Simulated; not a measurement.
# Fe4P2O10, PBE: a self-consistent calculation at fixed positions

Program: an electronic-structure code (development build), plane waves with its own PAW datasets. The cell is strained, with displaced atoms. It was generated, and needn't be a real material.

## Input

Lengths are in Å, energies in eV and positions fractional. Keys for the starting density, mixing and convergence are left out.

```yaml
crystal:
  lattice:
    - [0.139381, 5.271978, 0.016673]
    - [5.241353, 0.139381, 0.007707]
    - [2.681372, 2.686221, -6.124987]
  atoms:
    - { symbol: Fe, position: [0.493687, 0.530675, 0.973124] }
    - { symbol: Fe, position: [0.442433, 0.994426, 0.508255] }
    - { symbol: Fe, position: [0.013396, 0.507252, 0.995973] }
    - { symbol: Fe, position: [0.526976, 0.510406, 0.480783] }
    - { symbol: P, position: [0.883483, 0.095456, 0.740152] }
    - { symbol: P, position: [0.109365, 0.880287, 0.2552] }
    - { symbol: O, position: [0.279605, 0.798123, 0.398209] }
    - { symbol: O, position: [0.859149, 0.80846, 0.880872] }
    - { symbol: O, position: [0.835475, 0.840843, 0.378875] }
    - { symbol: O, position: [0.812354, 0.329837, 0.863681] }
    - { symbol: O, position: [0.712195, 0.182851, 0.610888] }
    - { symbol: O, position: [0.187377, 0.732942, 0.096732] }
    - { symbol: O, position: [0.149663, 0.179045, 0.639457] }
    - { symbol: O, position: [0.150376, 0.184542, 0.126116] }
    - { symbol: O, position: [0.596873, 0.371828, 0.255073] }
    - { symbol: O, position: [0.364505, 0.64831, 0.750636] }
kpoints:
  mp_grid: { grid: [4, 4, 3], shift: [0.0, 0.5, 0.5] }
magnetization:
  spin_polarized: true
scf:
  occupations: { method: gaussian, width: 0.0136 }
hamiltonian:
  pseudopotentials: { kind: paw }
  xc: pbe
basis:
  ecutwfc: 420
```

## Result

- Free energy: -25103.4292 eV per cell, -1568.9643 eV per atom (its zero depends on the PAW datasets)
- Energy extrapolated to zero smearing: -25103.4292 eV per cell
- Valence electrons: 134
- k-points at the start of the run: 24
- Spin: collinear
- Total spin moment of the cell: about 0.0 μB

Electrons near each atom are the smooth valence density's integral over a sphere (radii in Å: Fe 1.40, P 1.39, O 0.95). The spheres may overlap, only waves up to 11 Å⁻¹ are summed, and the values aren't ionic charges. The spin moments are the program's own, from other spheres that don't overlap.

| Atom | Electrons | Spin moment, μB |
|---|---|---|
| Fe 1 | 15.89 | -3.28 |
| Fe 2 | 16.10 | 3.35 |
| Fe 3 | 16.47 | -3.26 |
| Fe 4 | 15.67 | 3.36 |
| P 5 | 11.31 | 0.00 |
| P 6 | 11.18 | 0.00 |
| O 7 | 5.98 | 0.10 |
| O 8 | 6.12 | -0.08 |
| O 9 | 6.15 | 0.06 |
| O 10 | 5.78 | -0.14 |
| O 11 | 6.00 | 0.06 |
| O 12 | 5.97 | -0.09 |
| O 13 | 6.24 | 0.07 |
| O 14 | 6.03 | -0.10 |
| O 15 | 5.66 | 0.13 |
| O 16 | 5.78 | -0.04 |

Long-wave Fourier components of the smooth valence density, as its integral over the cell times exp(-iG·r), in electrons:

| h k l | d, Å | Re | Im |
|---|---|---|---|
| 0 0 1 | 6.137 | -0.69 | 3.34 |
| 1 0 0 | 4.851 | -15.1 | -5.01 |
| 1 0 1 | 4.829 | 22.8 | 0.08 |
| 0 1 0 | 4.821 | -19.2 | 5.90 |
| 0 1 1 | 4.811 | -24.8 | 1.87 |
| 1 1 1 | 3.816 | 0.45 | 5.45 |
| 1 -1 0 | 3.618 | 0.72 | -3.03 |
| 1 1 0 | 3.250 | 19.4 | -7.27 |
| 1 0 -1 | 3.241 | 33.7 | -1.03 |
| 1 1 2 | 3.231 | -15.2 | 1.20 |
| 0 1 -1 | 3.228 | -34.1 | 3.54 |
| 1 0 2 | 3.221 | -32.8 | -9.34 |
| 0 1 2 | 3.220 | -35.9 | -3.42 |
| 1 -1 -1 | 3.120 | 12.4 | 8.34 |

This state isn't known to be the ground state.
